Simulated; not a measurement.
# Mn4Ti4O12, PBE +U: a self-consistent calculation at fixed positions

Program: an electronic-structure code (development build), plane waves with its own PAW datasets. The cell is a known structure type with other elements put in, at an estimated volume. It was generated, and needn't be a real material.

## Input

Lengths are in Å, energies in eV and positions fractional. Keys for the starting density, mixing and convergence are left out.

```yaml
crystal:
  lattice:
    - [2.58522136, 4.47773295, 0.0]
    - [-2.58522136, 4.47773295, 0.0]
    - [0.0, -5.97030395, 9.53407078]
  atoms:
    - { symbol: Mn, position: [0.3565, 0.3565, 0.03475] }
    - { symbol: Mn, position: [0.3565, 0.3565, 0.53475] }
    - { symbol: Mn, position: [0.6435, 0.6435, 0.46525] }
    - { symbol: Mn, position: [0.6435, 0.6435, 0.96525] }
    - { symbol: Ti, position: [0.14696, 0.14696, 0.22044] }
    - { symbol: Ti, position: [0.14696, 0.14696, 0.72044] }
    - { symbol: Ti, position: [0.85304, 0.85304, 0.27956] }
    - { symbol: Ti, position: [0.85304, 0.85304, 0.77956] }
    - { symbol: O, position: [0.56343, 0.95053, 0.367185] }
    - { symbol: O, position: [0.56343, 0.95053, 0.867185] }
    - { symbol: O, position: [0.22041, 0.56343, 0.367185] }
    - { symbol: O, position: [0.22041, 0.56343, 0.867185] }
    - { symbol: O, position: [0.95053, 0.22041, 0.367185] }
    - { symbol: O, position: [0.95053, 0.22041, 0.867185] }
    - { symbol: O, position: [0.43657, 0.04947, 0.132815] }
    - { symbol: O, position: [0.43657, 0.04947, 0.632815] }
    - { symbol: O, position: [0.77959, 0.43657, 0.132815] }
    - { symbol: O, position: [0.77959, 0.43657, 0.632815] }
    - { symbol: O, position: [0.04947, 0.77959, 0.132815] }
    - { symbol: O, position: [0.04947, 0.77959, 0.632815] }
kpoints:
  mp_grid: { grid: [4, 4, 2], shift: [0.0, 0.0, 0.5] }
magnetization:
  spin_polarized: true
scf:
  occupations: { method: fermi_dirac }
hamiltonian:
  pseudopotentials: { kind: paw }
  xc: pbe
  hubbard:
    projectors: all-electron-ortho-atomic
    sites: [{ species: Ti, l: d, u: 4.46, j: 0.51 }]
basis:
  ecutwfc: 420
```

## Result

- Free energy: -32408.1871 eV per cell, -1620.4094 eV per atom (its zero depends on the PAW datasets)
- Energy extrapolated to zero smearing: -32408.1864 eV per cell
- Valence electrons: 180
- k-points at the start of the run: 16 (the crystal's symmetry wasn't imposed)
- Spin: collinear
- Total spin moment of the cell: about 0.0 μB

Electrons near each atom are the smooth valence density's integral over a sphere (radii in Å: Mn 1.40, Ti 1.40, O 0.95). The spheres may overlap, only waves up to 11 Å⁻¹ are summed, and the values aren't ionic charges. The spin moments are the program's own, from other spheres that don't overlap.

| Atom | Electrons | Spin moment, μB |
|---|---|---|
| Mn 1 | 14.22 | 3.96 |
| Mn 2 | 14.22 | 3.96 |
| Mn 3 | 14.22 | -3.96 |
| Mn 4 | 14.22 | -3.96 |
| Ti 5 | 11.75 | -0.02 |
| Ti 6 | 11.75 | -0.02 |
| Ti 7 | 11.75 | 0.02 |
| Ti 8 | 11.75 | 0.02 |
| O 9 | 5.75 | -0.01 |
| O 10 | 5.75 | -0.01 |
| O 11 | 5.75 | -0.01 |
| O 12 | 5.75 | -0.01 |
| O 13 | 5.75 | -0.01 |
| O 14 | 5.75 | -0.01 |
| O 15 | 5.75 | 0.01 |
| O 16 | 5.75 | 0.01 |
| O 17 | 5.75 | 0.01 |
| O 18 | 5.75 | 0.01 |
| O 19 | 5.75 | 0.01 |
| O 20 | 5.75 | 0.01 |

Long-wave Fourier components of the smooth valence density, as its integral over the cell times exp(-iG·r), in electrons:

| h k l | d, Å | Re | Im |
|---|---|---|---|
| 0 0 2 | 4.767 | 4.40 | 0.00 |
| 1 0 0 | 4.273 | -4.15 | 0.00 |
| 0 1 0 | 4.273 | -4.15 | 0.00 |
| 1 1 -2 | 4.273 | -4.15 | 0.00 |
| 1 1 0 | 3.795 | -26.0 | 0.00 |
| 1 0 -2 | 3.795 | -26.0 | 0.00 |
| 0 1 -2 | 3.795 | -26.0 | 0.00 |
| 1 0 2 | 2.794 | -53.7 | 0.00 |
| 0 1 2 | 2.794 | -53.7 | 0.00 |
| 1 1 -4 | 2.794 | -53.7 | 0.00 |
| 1 -1 0 | 2.585 | 39.4 | 0.00 |
| 2 1 -2 | 2.585 | 39.4 | 0.00 |
| 1 2 -2 | 2.585 | 39.4 | 0.00 |
| 1 1 2 | 2.410 | 2.60 | 0.00 |

This state isn't known to be the ground state.
